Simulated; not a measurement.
# Mn2Cl4, PBE: a self-consistent calculation at fixed positions

Program: an electronic-structure code (development build), plane waves with its own PAW datasets. The cell is a known structure type with other elements put in, at an estimated volume. It was generated, and needn't be a real material.

## Input

Lengths are in Å, energies in eV and positions fractional. Keys for the starting density, mixing and convergence are left out.

```yaml
crystal:
  lattice:
    - [6.07359949, 0.0, 0.0]
    - [0.0, 6.07359949, 0.0]
    - [0.0, 0.0, 3.99249081]
  atoms:
    - { symbol: Mn, position: [0.0, 0.0, 0.0], spin: 5.0 }
    - { symbol: Mn, position: [0.5, 0.5, 0.5], spin: -5.0 }
    - { symbol: Cl, position: [0.304, 0.304, 0.0] }
    - { symbol: Cl, position: [0.696, 0.696, 0.0] }
    - { symbol: Cl, position: [0.804, 0.196, 0.5] }
    - { symbol: Cl, position: [0.196, 0.804, 0.5] }
kpoints:
  mp_grid: { grid: [3, 3, 5], shift: [0.0, 0.0, 0.0] }
magnetization:
  spin_polarized: true
scf:
  occupations: { method: gaussian, width: 0.0231 }
hamiltonian:
  pseudopotentials: { kind: paw }
  xc: pbe
basis:
  ecutwfc: 420
```

## Result

- Free energy: -12121.8877 eV per cell, -2020.3146 eV per atom (its zero depends on the PAW datasets)
- Energy extrapolated to zero smearing: -12121.8877 eV per cell
- Valence electrons: 58
- k-points at the start of the run: 12
- Spin: collinear
- Total spin moment of the cell: about 0.0 μB

Electrons near each atom are the smooth valence density's integral over a sphere (radii in Å: Mn 1.40, Cl 1.28). The spheres may overlap, only waves up to 11 Å⁻¹ are summed, and the values aren't ionic charges. The spin moments are the program's own, from other spheres that don't overlap.

| Atom | Electrons | Spin moment, μB |
|---|---|---|
| Mn 1 | 13.71 | 4.41 |
| Mn 2 | 13.71 | -4.41 |
| Cl 3 | 6.22 | -0.03 |
| Cl 4 | 6.22 | -0.03 |
| Cl 5 | 6.22 | 0.03 |
| Cl 6 | 6.22 | 0.03 |

Long-wave Fourier components of the smooth valence density, as its integral over the cell times exp(-iG·r), in electrons:

| h k l | d, Å | Re | Im |
|---|---|---|---|
| 1 1 0 | 4.295 | 26.2 | 0.00 |
| 1 -1 0 | 4.295 | 26.2 | 0.00 |
| 0 1 1 | 3.336 | 16.3 | 0.00 |
| 0 1 -1 | 3.336 | 16.3 | 0.00 |
| 1 0 1 | 3.336 | 16.3 | 0.00 |
| 1 0 -1 | 3.336 | 16.3 | 0.00 |
| 0 2 0 | 3.037 | 9.69 | 0.00 |
| 2 0 0 | 3.037 | 9.69 | 0.00 |
| 1 1 1 | 2.924 | -12.0 | 0.00 |
| 1 1 -1 | 2.924 | -12.0 | 0.00 |
| 1 -1 1 | 2.924 | 12.0 | 0.00 |
| 1 -1 -1 | 2.924 | 12.0 | 0.00 |
| 1 2 0 | 2.716 | 7.12 | 0.00 |
| 1 -2 0 | 2.716 | -7.12 | 0.00 |

This state isn't known to be the ground state.
